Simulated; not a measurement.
# RbScS2, PBE: a self-consistent calculation at fixed positions

Program: an electronic-structure code (development build), plane waves with its own PAW datasets. The cell is a known structure type with other elements put in, then strained and with its atoms displaced. It was generated, and needn't be a real material.

## Input

Lengths are in Å, energies in eV and positions fractional. Keys for the starting density, mixing and convergence are left out.

```yaml
crystal:
  lattice:
    - [1.999813, 3.341709, -0.086466]
    - [-2.075793, 3.385577, -0.074307]
    - [0.003539, -2.408755, 7.435544]
  atoms:
    - { symbol: Rb, position: [0.004585, 0.014413, 0.993827] }
    - { symbol: Sc, position: [0.49406, 0.503142, 0.50957] }
    - { symbol: S, position: [0.254444, 0.253039, 0.731058] }
    - { symbol: S, position: [0.764586, 0.760373, 0.280093] }
kpoints:
  mp_grid: { grid: [5, 5, 3], shift: [0.5, 0.5, 0.0] }
magnetization:
  spin_polarized: false
scf:
  occupations: { method: fermi_dirac }
  lower_state_search: "off"
hamiltonian:
  pseudopotentials: { kind: paw }
  xc: pbe
basis:
  ecutwfc: 420
```

## Result

- Free energy: -7213.2087 eV per cell, -1803.3022 eV per atom (its zero depends on the PAW datasets)
- Energy extrapolated to zero smearing: -7213.2086 eV per cell
- Valence electrons: 32
- k-points at the start of the run: 38
- Spin: not polarised

Electrons near each atom are the smooth valence density's integral over a sphere (radii in Å: Rb 1.40, Sc 1.40, S 1.32). The spheres may overlap, only waves up to 11 Å⁻¹ are summed, and the values aren't ionic charges.

| Atom | Electrons |
|---|---|
| Rb 1 | 7.55 |
| Sc 2 | 9.19 |
| S 3 | 5.31 |
| S 4 | 5.26 |

Long-wave Fourier components of the smooth valence density, as its integral over the cell times exp(-iG·r), in electrons:

| h k l | d, Å | Re | Im |
|---|---|---|---|
| 0 0 1 | 7.376 | -3.64 | 0.92 |
| 0 0 2 | 3.688 | 5.50 | 0.02 |
| 0 1 0 | 3.466 | -1.83 | -0.33 |
| 1 0 0 | 3.394 | -1.75 | -0.42 |
| 0 1 -1 | 3.372 | 5.17 | -0.30 |
| 1 1 -1 | 3.345 | -1.37 | -1.31 |
| 1 0 -1 | 3.322 | 5.16 | 0.50 |
| 1 1 0 | 3.175 | 5.16 | 0.19 |
| 0 1 1 | 2.945 | 15.3 | -1.10 |
| 1 1 -2 | 2.933 | 15.0 | -0.12 |
| 1 0 1 | 2.889 | 14.9 | -0.57 |
| 0 1 -2 | 2.780 | -0.76 | -1.17 |
| 1 0 -2 | 2.761 | -0.76 | -1.29 |
| 1 1 1 | 2.618 | -1.28 | -0.18 |

This state isn't known to be the ground state.
